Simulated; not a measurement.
# B8Au4, r2SCAN: a self-consistent calculation at fixed positions

Program: an electronic-structure code (development build), plane waves with its own PAW datasets. The cell is a known structure type with other elements put in, at an estimated volume. It was generated, and needn't be a real material.

## Input

Lengths are in Å, energies in eV and positions fractional. Keys for the starting density, mixing and convergence are left out.

```yaml
crystal:
  lattice:
    - [5.405264, 0.0, 0.0]
    - [0.0, 3.764218, 0.0]
    - [0.0, 0.0, 6.808094]
  atoms:
    - { symbol: B, position: [0.487, 0.25, 0.817] }
    - { symbol: B, position: [0.013, 0.75, 0.317] }
    - { symbol: B, position: [0.987, 0.25, 0.683] }
    - { symbol: B, position: [0.513, 0.75, 0.183] }
    - { symbol: B, position: [0.845, 0.25, 0.067] }
    - { symbol: B, position: [0.655, 0.75, 0.567] }
    - { symbol: B, position: [0.345, 0.25, 0.433] }
    - { symbol: B, position: [0.155, 0.75, 0.933] }
    - { symbol: Au, position: [0.25, 0.25, 0.111] }
    - { symbol: Au, position: [0.25, 0.75, 0.611] }
    - { symbol: Au, position: [0.75, 0.25, 0.389] }
    - { symbol: Au, position: [0.75, 0.75, 0.889] }
kpoints:
  mp_grid: { grid: [4, 5, 3], shift: [0.0, 0.0, 0.0] }
magnetization:
  spin_polarized: false
scf:
  occupations: { method: fermi_dirac, width: 0.058 }
  lower_state_search: "off"
hamiltonian:
  pseudopotentials: { kind: paw }
  xc: r2scan
basis:
  ecutwfc: 500
```

## Result

- Free energy: -53884.9023 eV per cell, -4490.4085 eV per atom (its zero depends on the PAW datasets)
- Energy extrapolated to zero smearing: -53884.8624 eV per cell
- Valence electrons: 100
- k-points at the start of the run: 18
- Spin: not polarised

Electrons near each atom are the smooth valence density's integral over a sphere (radii in Å: B 1.15, Au 1.40). The spheres may overlap, only waves up to 11 Å⁻¹ are summed, and the values aren't ionic charges.

| Atom | Electrons |
|---|---|
| B 1 | 2.35 |
| B 2 | 2.35 |
| B 3 | 2.35 |
| B 4 | 2.35 |
| B 5 | 2.61 |
| B 6 | 2.61 |
| B 7 | 2.61 |
| B 8 | 2.61 |
| Au 9 | 18.23 |
| Au 10 | 18.23 |
| Au 11 | 18.23 |
| Au 12 | 18.23 |

Long-wave Fourier components of the smooth valence density, as its integral over the cell times exp(-iG·r), in electrons:

| h k l | d, Å | Re | Im |
|---|---|---|---|
| 1 0 1 | 4.233 | 0.83 | 0.00 |
| 1 0 -1 | 4.233 | 0.83 | 0.00 |
| 0 0 2 | 3.404 | 9.07 | 0.00 |
| 0 1 1 | 3.294 | -29.3 | 0.00 |
| 0 1 -1 | 3.294 | 29.3 | 0.00 |
| 1 0 2 | 2.880 | -41.0 | 0.00 |
| 1 0 -2 | 2.880 | 41.0 | 0.00 |
| 1 1 1 | 2.813 | -30.4 | 0.00 |
| 1 1 -1 | 2.813 | -30.4 | 0.00 |
| 1 -1 1 | 2.813 | 30.4 | 0.00 |
| 1 -1 -1 | 2.813 | 30.4 | 0.00 |
| 2 0 0 | 2.703 | -39.8 | 0.00 |
| 2 0 1 | 2.512 | 0.84 | 0.00 |
| 2 0 -1 | 2.512 | -0.84 | 0.00 |

This state isn't known to be the ground state.
